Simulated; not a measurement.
# SmIn3, PBE: a self-consistent calculation at fixed positions

Program: an electronic-structure code (development build), plane waves with its own PAW datasets. The cell is a known structure type with other elements put in, then strained and with its atoms displaced. It was generated, and needn't be a real material.

## Input

Lengths are in Å, energies in eV and positions fractional. Keys for the starting density, mixing and convergence are left out.

```yaml
crystal:
  lattice:
    - [4.729763, -0.007312, -0.027178]
    - [-0.007312, 4.766387, -0.014859]
    - [-0.027178, -0.014859, 4.700297]
  atoms:
    - { symbol: Sm, position: [0.001374, 0.007361, 0.961854] }
    - { symbol: In, position: [0.980394, 0.484587, 0.493262] }
    - { symbol: In, position: [0.47121, 0.009336, 0.504171] }
    - { symbol: In, position: [0.483387, 0.518661, 0.008324] }
kpoints:
  mp_grid: { grid: [4, 4, 4], shift: [0.5, 0.0, 0.5] }
magnetization:
  spin_polarized: false
scf:
  occupations: { method: fermi_dirac }
  lower_state_search: "off"
hamiltonian:
  pseudopotentials: { kind: paw }
  xc: pbe
basis:
  ecutwfc: 420
```

## Result

- Free energy: -25035.2788 eV per cell, -6258.8197 eV per atom (its zero depends on the PAW datasets)
- Energy extrapolated to zero smearing: -25034.8862 eV per cell
- Valence electrons: 55
- k-points at the start of the run: 32
- Spin: not polarised

Electrons near each atom are the smooth valence density's integral over a sphere (radii in Å: Sm 1.40, In 1.40). The spheres may overlap, only waves up to 11 Å⁻¹ are summed, and the values aren't ionic charges.

| Atom | Electrons |
|---|---|
| Sm 1 | 13.72 |
| In 2 | 11.44 |
| In 3 | 11.45 |
| In 4 | 11.43 |

Long-wave Fourier components of the smooth valence density, as its integral over the cell times exp(-iG·r), in electrons:

| h k l | d, Å | Re | Im |
|---|---|---|---|
| 0 1 0 | 4.766 | 2.01 | -0.95 |
| 1 0 0 | 4.729 | 2.04 | -1.76 |
| 0 0 1 | 4.700 | 1.53 | 2.18 |
| 1 -1 0 | 3.362 | 1.26 | -0.01 |
| 0 1 -1 | 3.357 | 0.84 | -1.45 |
| 1 0 -1 | 3.353 | 0.87 | -2.62 |
| 1 1 0 | 3.352 | 1.47 | -3.47 |
| 0 1 1 | 3.336 | 1.11 | 5.07 |
| 1 0 1 | 3.315 | 0.97 | 1.64 |
| 1 1 -1 | 2.745 | 28.1 | 0.25 |
| 1 -1 -1 | 2.740 | 27.9 | 2.01 |
| 1 -1 1 | 2.730 | 27.9 | 5.22 |
| 1 1 1 | 2.713 | 27.9 | 3.41 |
| 0 2 0 | 2.383 | 24.2 | -1.56 |

This state isn't known to be the ground state.
